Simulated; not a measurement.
# V2PNa2O10, r2SCAN: a self-consistent calculation at fixed positions

Program: an electronic-structure code (development build), plane waves with its own PAW datasets. The cell is a crystal's, with a point defect. It was generated, and needn't be a real material.

## Input

Lengths are in Å, energies in eV and positions fractional. Keys for the starting density, mixing and convergence are left out.

```yaml
crystal:
  lattice:
    - [6.615753, 0.005161, 0.050529]
    - [0.00669, 8.734884, 0.009949]
    - [-3.027111, 0.005172, 6.364029]
  atoms:
    - { symbol: V, position: [0.736309, 0.255819, 0.021109] }
    - { symbol: V, position: [0.261726, 0.765289, 0.97729] }
    - { symbol: P, position: [0.761169, 0.935087, 0.749223] }
    - { symbol: Na, position: [0.246776, 0.416654, 0.721213] }
    - { symbol: Na, position: [0.759225, 0.899752, 0.289389] }
    - { symbol: O, position: [0.751587, 0.174229, 0.75331] }
    - { symbol: O, position: [0.249791, 0.679178, 0.256803] }
    - { symbol: O, position: [0.853226, 0.032989, 0.126304] }
    - { symbol: O, position: [0.149424, 0.545475, 0.868613] }
    - { symbol: O, position: [0.049669, 0.325532, 0.084636] }
    - { symbol: O, position: [0.936281, 0.825991, 0.909056] }
    - { symbol: O, position: [0.641662, 0.462037, 0.858511] }
    - { symbol: O, position: [0.352192, 0.960041, 0.131931] }
    - { symbol: O, position: [0.428996, 0.172799, 0.896679] }
    - { symbol: O, position: [0.572147, 0.678188, 0.09805] }
kpoints:
  mp_grid: { grid: [3, 2, 3], shift: [0.0, 0.0, 0.0] }
magnetization:
  spin_polarized: false
scf:
  occupations: { method: fermi_dirac, width: 0.0507 }
  lower_state_search: "off"
hamiltonian:
  pseudopotentials: { kind: paw }
  xc: r2scan
basis:
  ecutwfc: 500
```

## Result

- Free energy: -15232.4535 eV per cell, -1015.4969 eV per atom (its zero depends on the PAW datasets)
- Energy extrapolated to zero smearing: -15232.3463 eV per cell
- Valence electrons: 109
- k-points at the start of the run: 10
- Spin: not polarised

Electrons near each atom are the smooth valence density's integral over a sphere (radii in Å: V 1.40, P 1.39, Na 1.40, O 0.95). The spheres may overlap, only waves up to 11 Å⁻¹ are summed, and the values aren't ionic charges.

| Atom | Electrons |
|---|---|
| V 1 | 12.12 |
| V 2 | 12.12 |
| P 3 | 5.14 |
| Na 4 | 8.71 |
| Na 5 | 8.55 |
| O 6 | 5.42 |
| O 7 | 5.24 |
| O 8 | 5.45 |
| O 9 | 5.43 |
| O 10 | 5.27 |
| O 11 | 5.77 |
| O 12 | 5.31 |
| O 13 | 5.37 |
| O 14 | 5.37 |
| O 15 | 5.36 |

Long-wave Fourier components of the smooth valence density, as its integral over the cell times exp(-iG·r), in electrons:

| h k l | d, Å | Re | Im |
|---|---|---|---|
| 0 1 0 | 8.735 | 4.44 | 2.94 |
| 0 0 1 | 6.387 | 53.1 | 4.48 |
| 1 0 0 | 5.996 | -0.86 | 3.77 |
| 1 0 -1 | 5.749 | -5.04 | 0.27 |
| 0 1 1 | 5.161 | 15.9 | -15.6 |
| 0 1 -1 | 5.150 | -14.1 | 14.8 |
| 1 1 0 | 4.949 | 17.7 | 19.3 |
| 1 -1 0 | 4.938 | -16.8 | 18.6 |
| 1 1 -1 | 4.803 | 33.4 | -3.27 |
| 1 -1 -1 | 4.802 | -26.9 | -4.01 |
| 0 2 0 | 4.367 | -11.6 | 9.44 |
| 1 0 1 | 3.666 | 4.18 | -0.39 |
| 0 2 1 | 3.609 | -17.0 | 2.75 |
| 0 2 -1 | 3.601 | -16.5 | -3.02 |

This state isn't known to be the ground state.
